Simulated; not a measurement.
# V4O10, r2SCAN +U: a self-consistent calculation at fixed positions

Program: an electronic-structure code (development build), plane waves with its own PAW datasets. The cell is strained, with displaced atoms. It was generated, and needn't be a real material.

## Input

Lengths are in Å, energies in eV and positions fractional. Keys for the starting density, mixing and convergence are left out.

```yaml
crystal:
  lattice:
    - [11.26854794, 0.08192621, -0.20003895]
    - [0.02536353, 3.44339585, 0.04049375]
    - [-0.07590081, 0.0496287, 4.34627747]
  atoms:
    - { symbol: V, position: [0.09679402, 0.27587456, 0.89911789] }
    - { symbol: V, position: [0.39263953, 0.24834163, 0.90128299] }
    - { symbol: V, position: [0.59892736, 0.74443779, 0.10665001] }
    - { symbol: V, position: [0.89888443, 0.73717202, 0.1005602] }
    - { symbol: O, position: [0.10854338, 0.25436997, 0.531575] }
    - { symbol: O, position: [0.39774825, 0.25197891, 0.53883999] }
    - { symbol: O, position: [0.60815841, 0.72667277, 0.49514681] }
    - { symbol: O, position: [0.89986438, 0.76572155, 0.48187834] }
    - { symbol: O, position: [0.93184126, 0.23755856, 0.99780202] }
    - { symbol: O, position: [0.5659465, 0.24879508, 0.015149] }
    - { symbol: O, position: [0.42032592, 0.73656284, 0.98417647] }
    - { symbol: O, position: [0.06903886, 0.76367052, 0.99589163] }
    - { symbol: O, position: [0.24877222, 0.25043198, 0.01574314] }
    - { symbol: O, position: [0.75104142, 0.75803378, 0.00674522] }
kpoints:
  mp_grid: { grid: [2, 5, 4], shift: [0.5, 0.5, 0.5] }
magnetization:
  spin_polarized: false
scf:
  occupations: { method: fermi_dirac }
  lower_state_search: "off"
hamiltonian:
  pseudopotentials: { kind: paw }
  xc: r2scan
  hubbard:
    projectors: all-electron-ortho-atomic
    sites: [{ species: V, l: d, u: 2.79, j: 0.7 }]
basis:
  ecutwfc: 500
```

## Result

- Free energy: -17352.2073 eV per cell, -1239.4434 eV per atom (its zero depends on the PAW datasets)
- Energy extrapolated to zero smearing: -17352.2073 eV per cell
- Valence electrons: 112
- k-points at the start of the run: 20
- Spin: not polarised

Electrons near each atom are the smooth valence density's integral over a sphere (radii in Å: V 1.40, O 0.95). The spheres may overlap, only waves up to 11 Å⁻¹ are summed, and the values aren't ionic charges.

| Atom | Electrons |
|---|---|
| V 1 | 14.69 |
| V 2 | 15.03 |
| V 3 | 14.13 |
| V 4 | 14.50 |
| O 5 | 5.70 |
| O 6 | 5.74 |
| O 7 | 5.60 |
| O 8 | 5.64 |
| O 9 | 5.89 |
| O 10 | 5.88 |
| O 11 | 5.90 |
| O 12 | 5.90 |
| O 13 | 5.83 |
| O 14 | 5.82 |

Eigenvalues of the Hubbard occupation matrices (for one spin):

- V 1 3d: 0.21 0.32 0.32 0.34 0.38
- V 2 3d: 0.22 0.32 0.32 0.34 0.39
- V 3 3d: 0.22 0.32 0.32 0.34 0.37
- V 4 3d: 0.23 0.32 0.32 0.34 0.38

Long-wave Fourier components of the smooth valence density, as its integral over the cell times exp(-iG·r), in electrons:

| h k l | d, Å | Re | Im |
|---|---|---|---|
| 1 0 0 | 11.262 | 0.66 | -0.83 |
| 2 0 0 | 5.631 | 21.3 | 0.82 |
| 0 0 1 | 4.343 | 42.4 | 0.67 |
| 1 0 -1 | 4.102 | -15.1 | -1.04 |
| 1 0 1 | 4.005 | 16.1 | -0.64 |
| 3 0 0 | 3.754 | 2.10 | 0.08 |
| 2 0 -1 | 3.500 | 7.00 | 0.64 |
| 0 1 0 | 3.442 | -2.13 | -0.04 |
| 2 0 1 | 3.382 | 5.23 | 2.08 |
| 1 1 0 | 3.306 | -32.8 | 0.72 |
| 1 -1 0 | 3.278 | 33.3 | 0.41 |
| 2 1 0 | 2.957 | -0.75 | 1.58 |
| 2 -1 0 | 2.917 | -0.61 | 1.77 |
| 3 0 -1 | 2.891 | -20.2 | -1.66 |

This state isn't known to be the ground state.
